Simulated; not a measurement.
# Ru4Sb2O8, RPBE: a self-consistent calculation at fixed positions

Program: an electronic-structure code (development build), plane waves with its own PAW datasets. The cell is a known structure type with other elements put in, at an estimated volume. It was generated, and needn't be a real material.

## Input

Lengths are in Å, energies in eV and positions fractional. Keys for the starting density, mixing and convergence are left out.

```yaml
crystal:
  lattice:
    - [0.0, 4.29562654, 4.29562654]
    - [4.29562654, 0.0, 4.29562654]
    - [4.29562654, 4.29562654, 0.0]
  atoms:
    - { symbol: Ru, position: [0.5, 0.5, 0.5] }
    - { symbol: Ru, position: [0.0, 0.5, 0.5] }
    - { symbol: Ru, position: [0.5, 0.5, 0.0] }
    - { symbol: Ru, position: [0.5, 0.0, 0.5] }
    - { symbol: Sb, position: [0.125, 0.125, 0.125] }
    - { symbol: Sb, position: [0.875, 0.875, 0.875] }
    - { symbol: O, position: [0.2439, 0.2439, 0.2439] }
    - { symbol: O, position: [0.2317, 0.7561, 0.7561] }
    - { symbol: O, position: [0.2439, 0.2439, 0.7683] }
    - { symbol: O, position: [0.7561, 0.2317, 0.7561] }
    - { symbol: O, position: [0.7683, 0.2439, 0.2439] }
    - { symbol: O, position: [0.7561, 0.7561, 0.7561] }
    - { symbol: O, position: [0.2439, 0.7683, 0.2439] }
    - { symbol: O, position: [0.7561, 0.7561, 0.2317] }
kpoints:
  mp_grid: { grid: [4, 4, 4], shift: [0.0, 0.0, 0.0] }
magnetization:
  spin_polarized: false
scf:
  occupations: { method: gaussian, width: 0.035 }
  lower_state_search: "off"
hamiltonian:
  pseudopotentials: { kind: paw }
  xc: rpbe
basis:
  ecutwfc: 420
```

## Result

- Free energy: -41061.1235 eV per cell, -2932.9374 eV per atom (its zero depends on the PAW datasets)
- Energy extrapolated to zero smearing: -41061.1136 eV per cell
- Valence electrons: 142
- k-points at the start of the run: 8
- Spin: not polarised

Electrons near each atom are the smooth valence density's integral over a sphere (radii in Å: Ru 1.40, Sb 1.40, O 0.95). The spheres may overlap, only waves up to 11 Å⁻¹ are summed, and the values aren't ionic charges.

| Atom | Electrons |
|---|---|
| Ru 1 | 15.07 |
| Ru 2 | 15.07 |
| Ru 3 | 15.07 |
| Ru 4 | 15.07 |
| Sb 5 | 15.24 |
| Sb 6 | 15.24 |
| O 7 | 5.85 |
| O 8 | 5.85 |
| O 9 | 5.85 |
| O 10 | 5.85 |
| O 11 | 5.85 |
| O 12 | 5.85 |
| O 13 | 5.85 |
| O 14 | 5.85 |

Long-wave Fourier components of the smooth valence density, as its integral over the cell times exp(-iG·r), in electrons:

| h k l | d, Å | Re | Im |
|---|---|---|---|
| 0 0 1 | 4.960 | -7.02 | 0.00 |
| 0 1 0 | 4.960 | -7.02 | 0.00 |
| 1 0 0 | 4.960 | -7.02 | 0.00 |
| 1 1 1 | 4.960 | 7.02 | 0.00 |
| 0 1 -1 | 3.038 | 17.9 | 0.00 |
| 1 0 -1 | 3.038 | 17.9 | 0.00 |
| 1 1 2 | 3.038 | -17.9 | 0.00 |
| 1 2 1 | 3.038 | -17.9 | 0.00 |
| 1 -1 0 | 3.038 | 17.9 | 0.00 |
| 2 1 1 | 3.038 | -17.9 | 0.00 |
| 0 1 2 | 2.590 | -28.3 | 0.00 |
| 0 2 1 | 2.590 | -28.3 | 0.00 |
| 1 0 2 | 2.590 | -28.3 | 0.00 |
| 1 1 -1 | 2.590 | 28.3 | 0.00 |

This state isn't known to be the ground state.
